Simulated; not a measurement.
# F2S2Pr2, a composed functional: a self-consistent calculation at fixed positions

Program: an electronic-structure code (development build), plane waves with its own PAW datasets. The cell is a known structure type with other elements put in, at an estimated volume. It was generated, and needn't be a real material.

## Input

Lengths are in Å, energies in eV and positions fractional. Keys for the starting density, mixing and convergence are left out.

```yaml
crystal:
  lattice:
    - [3.985265, 0.0, 0.0]
    - [0.0, 3.985265, 0.0]
    - [0.0, 0.0, 6.936101]
  atoms:
    - { symbol: F, position: [0.75, 0.25, 0.0] }
    - { symbol: F, position: [0.25, 0.75, 0.0] }
    - { symbol: S, position: [0.25, 0.25, 0.648] }
    - { symbol: S, position: [0.75, 0.75, 0.352] }
    - { symbol: Pr, position: [0.25, 0.25, 0.2316], spin: 2.0 }
    - { symbol: Pr, position: [0.75, 0.75, 0.7684], spin: 2.0 }
kpoints:
  mp_grid: { grid: [5, 5, 3], shift: [0, 0, 0] }
magnetization:
  spin_polarized: true
scf:
  occupations: { method: fermi_dirac }
hamiltonian:
  pseudopotentials: { kind: paw }
  xc: { preset: r2scan0, exx: 0.382 }
basis:
  ecutwfc: 500
```

## Result

- Free energy: -17338.4461 eV per cell, -2889.7410 eV per atom (its zero depends on the PAW datasets)
- Energy extrapolated to zero smearing: -17338.4461 eV per cell
- Valence electrons: 52
- k-points at the start of the run: 12
- Spin: collinear
- Total spin moment of the cell: about 4.0 μB

Electrons near each atom are the smooth valence density's integral over a sphere (radii in Å: F 0.96, S 1.32, Pr 1.40). The spheres may overlap, only waves up to 11 Å⁻¹ are summed, and the values aren't ionic charges. The spin moments are the program's own, from other spheres that don't overlap.

| Atom | Electrons | Spin moment, μB |
|---|---|---|
| F 1 | 6.79 | 0.00 |
| F 2 | 6.79 | 0.00 |
| S 3 | 5.47 | -0.03 |
| S 4 | 5.47 | -0.03 |
| Pr 5 | 10.18 | 1.96 |
| Pr 6 | 10.18 | 1.96 |

Long-wave Fourier components of the smooth valence density, as its integral over the cell times exp(-iG·r), in electrons:

| h k l | d, Å | Re | Im |
|---|---|---|---|
| 0 0 1 | 6.936 | 9.56 | 0.00 |
| 0 0 2 | 3.468 | -3.03 | 0.00 |
| 0 1 1 | 3.455 | -7.68 | 0.00 |
| 0 1 -1 | 3.455 | 7.68 | 0.00 |
| 1 0 1 | 3.455 | -7.68 | 0.00 |
| 1 0 -1 | 3.455 | 7.68 | 0.00 |
| 1 1 0 | 2.818 | -4.27 | 0.00 |
| 1 -1 0 | 2.818 | 4.27 | 0.00 |
| 0 1 2 | 2.616 | -5.93 | 0.00 |
| 0 1 -2 | 2.616 | 5.93 | 0.00 |
| 1 0 2 | 2.616 | -5.93 | 0.00 |
| 1 0 -2 | 2.616 | 5.93 | 0.00 |
| 1 1 1 | 2.611 | 11.6 | 0.00 |
| 1 1 -1 | 2.611 | 11.6 | 0.00 |

This state isn't known to be the ground state. A hybrid can settle in a wrong state on a partly filled d or f shell, so these values are doubtful.
